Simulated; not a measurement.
# Rh2LaZn2, a composed functional: a self-consistent calculation at fixed positions

Program: an electronic-structure code (development build), plane waves with its own PAW datasets. The cell is a known structure type with other elements put in, at an estimated volume. It was generated, and needn't be a real material.

## Input

Lengths are in Å, energies in eV and positions fractional. Keys for the starting density, mixing and convergence are left out.

```yaml
crystal:
  lattice:
    - [0.0, 4.247059, 0.0]
    - [4.247059, 0.0, 0.0]
    - [2.12353, 2.12353, -5.449832]
  atoms:
    - { symbol: Rh, position: [0.75, 0.25, 0.5] }
    - { symbol: Rh, position: [0.25, 0.75, 0.5] }
    - { symbol: La, position: [0.0, 0.0, 0.0] }
    - { symbol: Zn, position: [0.378, 0.378, 0.244] }
    - { symbol: Zn, position: [0.622, 0.622, 0.756] }
kpoints:
  mp_grid: { grid: [3, 3, 2], shift: [0, 0, 0] }
magnetization:
  spin_polarized: false
scf:
  occupations: { method: fermi_dirac }
hamiltonian:
  pseudopotentials: { kind: paw }
  xc:
    exchange: hjs_pbesol
    correlation: pbesol
    exx: { coeff: 0.29, omega: 0.283 }
basis:
  ecutwfc: 420
```

## Result

The hybrid ran on the mesh above. Its free energy and density were then corrected to a 5×5×4 mesh, by adding the change that a PBEsol run showed between the two meshes.

- Free energy: -25505.4354 eV per cell, -5101.0871 eV per atom (its zero depends on the PAW datasets)
- Valence electrons: 69
- k-points at the start of the run: 8
- Spin: not polarised

Electrons near each atom are the smooth valence density's integral over a sphere (radii in Å: Rh 1.40, La 1.40, Zn 1.40). The spheres may overlap, only waves up to 11 Å⁻¹ are summed, and the values aren't ionic charges.

| Atom | Electrons |
|---|---|
| Rh 1 | 16.26 |
| Rh 2 | 16.26 |
| La 3 | 8.05 |
| Zn 4 | 11.53 |
| Zn 5 | 11.53 |

Long-wave Fourier components of the smooth valence density, as its integral over the cell times exp(-iG·r), in electrons:

| h k l | d, Å | Re | Im |
|---|---|---|---|
| 0 0 1 | 5.450 | -21.0 | 0.00 |
| 0 1 1 | 3.957 | -8.09 | 0.00 |
| 1 0 1 | 3.957 | -8.09 | 0.00 |
| 0 1 0 | 3.957 | -8.09 | 0.00 |
| 1 0 0 | 3.957 | -8.09 | 0.00 |
| 1 1 1 | 3.003 | -0.60 | 0.00 |
| 1 -1 0 | 3.003 | -0.61 | 0.00 |
| 0 1 2 | 2.761 | 14.0 | 0.00 |
| 1 0 2 | 2.761 | 14.0 | 0.00 |
| 0 1 -1 | 2.761 | 14.0 | 0.00 |
| 1 0 -1 | 2.761 | 14.0 | 0.00 |
| 0 0 2 | 2.725 | 6.90 | 0.00 |
| 1 1 0 | 2.630 | 22.7 | 0.00 |
| 1 1 2 | 2.630 | 22.6 | 0.00 |

This state isn't known to be the ground state.
